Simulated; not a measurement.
# Se2CeCs, PBE: a self-consistent calculation at fixed positions

Program: an electronic-structure code (development build), plane waves with its own PAW datasets. The cell is a known structure type with other elements put in, then strained and with its atoms displaced. It was generated, and needn't be a real material.

## Input

Lengths are in Å, energies in eV and positions fractional. Keys for the starting density, mixing and convergence are left out.

```yaml
crystal:
  lattice:
    - [2.299924, 3.940514, -0.03733]
    - [-2.243125, 3.907721, -0.017546]
    - [-2.297616, 1.234696, 8.186652]
  atoms:
    - { symbol: Se, position: [0.216802, 0.506742, 0.687541] }
    - { symbol: Se, position: [0.815902, 0.396795, 0.323081] }
    - { symbol: Ce, position: [0.492969, 0.048124, 0.475044] }
    - { symbol: Cs, position: [0.992591, 0.002025, 0.999644] }
kpoints:
  mp_grid: { grid: [5, 5, 3], shift: [0.0, 0.5, 0.5] }
magnetization:
  spin_polarized: false
scf:
  occupations: { method: fermi_dirac }
  lower_state_search: "off"
hamiltonian:
  pseudopotentials: { kind: paw }
  xc: pbe
basis:
  ecutwfc: 420
```

## Result

- Free energy: -23190.7859 eV per cell, -5797.6965 eV per atom (its zero depends on the PAW datasets)
- Energy extrapolated to zero smearing: -23190.6209 eV per cell
- Valence electrons: 53
- k-points at the start of the run: 38
- Spin: not polarised

Electrons near each atom are the smooth valence density's integral over a sphere (radii in Å: Se 1.40, Ce 1.40, Cs 1.40). The spheres may overlap, only waves up to 11 Å⁻¹ are summed, and the values aren't ionic charges.

| Atom | Electrons |
|---|---|
| Se 1 | 14.99 |
| Se 2 | 15.13 |
| Ce 3 | 9.30 |
| Cs 4 | 6.70 |

Long-wave Fourier components of the smooth valence density, as its integral over the cell times exp(-iG·r), in electrons:

| h k l | d, Å | Re | Im |
|---|---|---|---|
| 0 0 1 | 8.185 | -15.2 | -1.10 |
| 0 0 2 | 4.093 | -5.78 | 3.27 |
| 1 0 0 | 3.897 | 5.83 | -0.88 |
| 1 1 0 | 3.883 | -0.85 | 1.99 |
| 0 1 1 | 3.859 | 0.12 | 1.46 |
| 1 0 -1 | 3.781 | -14.2 | 1.23 |
| 0 1 0 | 3.723 | -12.1 | -8.90 |
| 1 1 1 | 3.722 | -12.2 | -4.32 |
| 1 1 -1 | 3.327 | 28.9 | 2.81 |
| 1 0 1 | 3.304 | 25.9 | -1.12 |
| 0 1 2 | 3.297 | 28.7 | 4.80 |
| 1 0 -2 | 3.103 | 9.99 | 1.01 |
| 0 1 -1 | 3.057 | 13.4 | 7.21 |
| 1 1 2 | 3.045 | 14.3 | 2.03 |

This state isn't known to be the ground state.
